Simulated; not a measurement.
# LuBr2Cd, HSE06: a self-consistent calculation at fixed positions

Program: an electronic-structure code (development build), plane waves with its own PAW datasets. The cell is a known structure type with other elements put in, then strained and with its atoms displaced. It was generated, and needn't be a real material.

## Input

Lengths are in Å, energies in eV and positions fractional. Keys for the starting density, mixing and convergence are left out.

```yaml
crystal:
  lattice:
    - [2.157955, 3.633488, 0.01057]
    - [-2.152896, 3.630568, -0.058015]
    - [0.114206, -2.467635, 7.084389]
  atoms:
    - { symbol: Lu, position: [0.983178, 0.00685, 0.007003] }
    - { symbol: Br, position: [0.273119, 0.202616, 0.768982] }
    - { symbol: Br, position: [0.737256, 0.71542, 0.214204] }
    - { symbol: Cd, position: [0.466172, 0.521719, 0.493233] }
kpoints:
  mp_grid: { grid: [3, 3, 2], shift: [0, 0, 0] }
magnetization:
  spin_polarized: false
scf:
  occupations: { method: fermi_dirac }
hamiltonian:
  pseudopotentials: { kind: paw }
  xc: hse06
basis:
  ecutwfc: 420
```

## Result

The hybrid ran on the mesh above. Its free energy and density were then corrected to a 5×5×3 mesh, by adding the change that a PBE run showed between the two meshes.

- Free energy: -28562.6833 eV per cell, -7140.6708 eV per atom (its zero depends on the PAW datasets)
- Valence electrons: 59
- k-points at the start of the run: 10
- Spin: not polarised

Electrons near each atom are the smooth valence density's integral over a sphere (radii in Å: Lu 1.40, Br 1.40, Cd 1.40). The spheres may overlap, only waves up to 11 Å⁻¹ are summed, and the values aren't ionic charges.

| Atom | Electrons |
|---|---|
| Lu 1 | 22.75 |
| Br 2 | 6.12 |
| Br 3 | 6.17 |
| Cd 4 | 18.72 |

Long-wave Fourier components of the smooth valence density, as its integral over the cell times exp(-iG·r), in electrons:

| h k l | d, Å | Re | Im |
|---|---|---|---|
| 0 0 1 | 7.065 | 6.40 | -1.69 |
| 1 0 0 | 3.667 | 3.11 | -1.16 |
| 0 1 0 | 3.627 | 4.13 | 1.24 |
| 1 1 -1 | 3.587 | 2.87 | 1.36 |
| 0 1 -1 | 3.534 | 26.3 | -4.09 |
| 0 0 2 | 3.533 | 26.6 | -1.10 |
| 1 0 -1 | 3.478 | 25.7 | 5.86 |
| 1 1 0 | 3.422 | 26.1 | 0.71 |
| 1 0 1 | 3.069 | 36.2 | 4.64 |
| 1 1 -2 | 3.014 | 36.0 | 3.11 |
| 0 1 1 | 2.987 | 35.8 | -1.02 |
| 0 1 -2 | 2.838 | 1.94 | 3.26 |
| 1 0 -2 | 2.763 | 2.22 | 1.72 |
| 1 1 1 | 2.740 | 2.52 | -1.55 |

This state isn't known to be the ground state.
